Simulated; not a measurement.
# Lu3SrP2Mn3, r2SCAN: a self-consistent calculation at fixed positions

Program: an electronic-structure code (development build), plane waves with its own PAW datasets. The cell is a known structure type with other elements put in, then strained and with its atoms displaced. It was generated, and needn't be a real material.

## Input

Lengths are in Å, energies in eV and positions fractional. Keys for the starting density, mixing and convergence are left out.

```yaml
crystal:
  lattice:
    - [3.514097, 6.110745, -0.013303]
    - [-3.528634, 6.119138, 0.007331]
    - [-0.012592, -0.002104, 4.271979]
  atoms:
    - { symbol: Lu, position: [0.570623, 0.438198, 0.486434] }
    - { symbol: Lu, position: [0.434156, 0.981401, 0.484885] }
    - { symbol: Lu, position: [0.991777, 0.547737, 0.499976] }
    - { symbol: Sr, position: [0.991814, 0.000691, 0.505572] }
    - { symbol: P, position: [0.342664, 0.34056, 0.040956] }
    - { symbol: P, position: [0.656727, 0.66821, 0.025668] }
    - { symbol: Mn, position: [0.238759, 0.764643, 0.986108] }
    - { symbol: Mn, position: [0.723957, 0.005302, 0.993801] }
    - { symbol: Mn, position: [0.012571, 0.242476, 0.02212] }
kpoints:
  mp_grid: { grid: [3, 3, 4], shift: [0.0, 0.5, 0.0] }
magnetization:
  spin_polarized: false
scf:
  occupations: { method: fermi_dirac }
  lower_state_search: "off"
hamiltonian:
  pseudopotentials: { kind: paw }
  xc: r2scan
basis:
  ecutwfc: 500
```

## Result

- Free energy: -61013.7042 eV per cell, -6779.3005 eV per atom (its zero depends on the PAW datasets)
- Energy extrapolated to zero smearing: -61013.4460 eV per cell
- Valence electrons: 140
- k-points at the start of the run: 19
- Spin: not polarised

Electrons near each atom are the smooth valence density's integral over a sphere (radii in Å: Lu 1.40, Sr 1.40, P 1.39, Mn 1.40). The spheres may overlap, only waves up to 11 Å⁻¹ are summed, and the values aren't ionic charges.

| Atom | Electrons |
|---|---|
| Lu 1 | 22.84 |
| Lu 2 | 22.85 |
| Lu 3 | 22.82 |
| Sr 4 | 8.47 |
| P 5 | 4.50 |
| P 6 | 4.56 |
| Mn 7 | 14.29 |
| Mn 8 | 14.29 |
| Mn 9 | 14.28 |

Long-wave Fourier components of the smooth valence density, as its integral over the cell times exp(-iG·r), in electrons:

| h k l | d, Å | Re | Im |
|---|---|---|---|
| 1 1 0 | 6.115 | -2.56 | -7.02 |
| 0 1 0 | 6.109 | -0.32 | 0.32 |
| 1 0 0 | 6.097 | -2.32 | 0.94 |
| 0 0 1 | 4.272 | -24.1 | -4.91 |
| 1 2 0 | 3.532 | -17.6 | -4.57 |
| 2 1 0 | 3.525 | -25.2 | 2.01 |
| 1 -1 0 | 3.521 | -24.6 | -4.52 |
| 0 1 1 | 3.509 | 18.5 | 0.06 |
| 1 0 -1 | 3.508 | 17.1 | -4.95 |
| 1 1 -1 | 3.504 | 20.3 | 3.81 |
| 1 1 1 | 3.500 | 14.7 | 6.94 |
| 0 1 -1 | 3.493 | 24.7 | -1.76 |
| 1 0 1 | 3.489 | 17.4 | -0.45 |
| 2 2 0 | 3.058 | 33.1 | 3.00 |

This state isn't known to be the ground state.
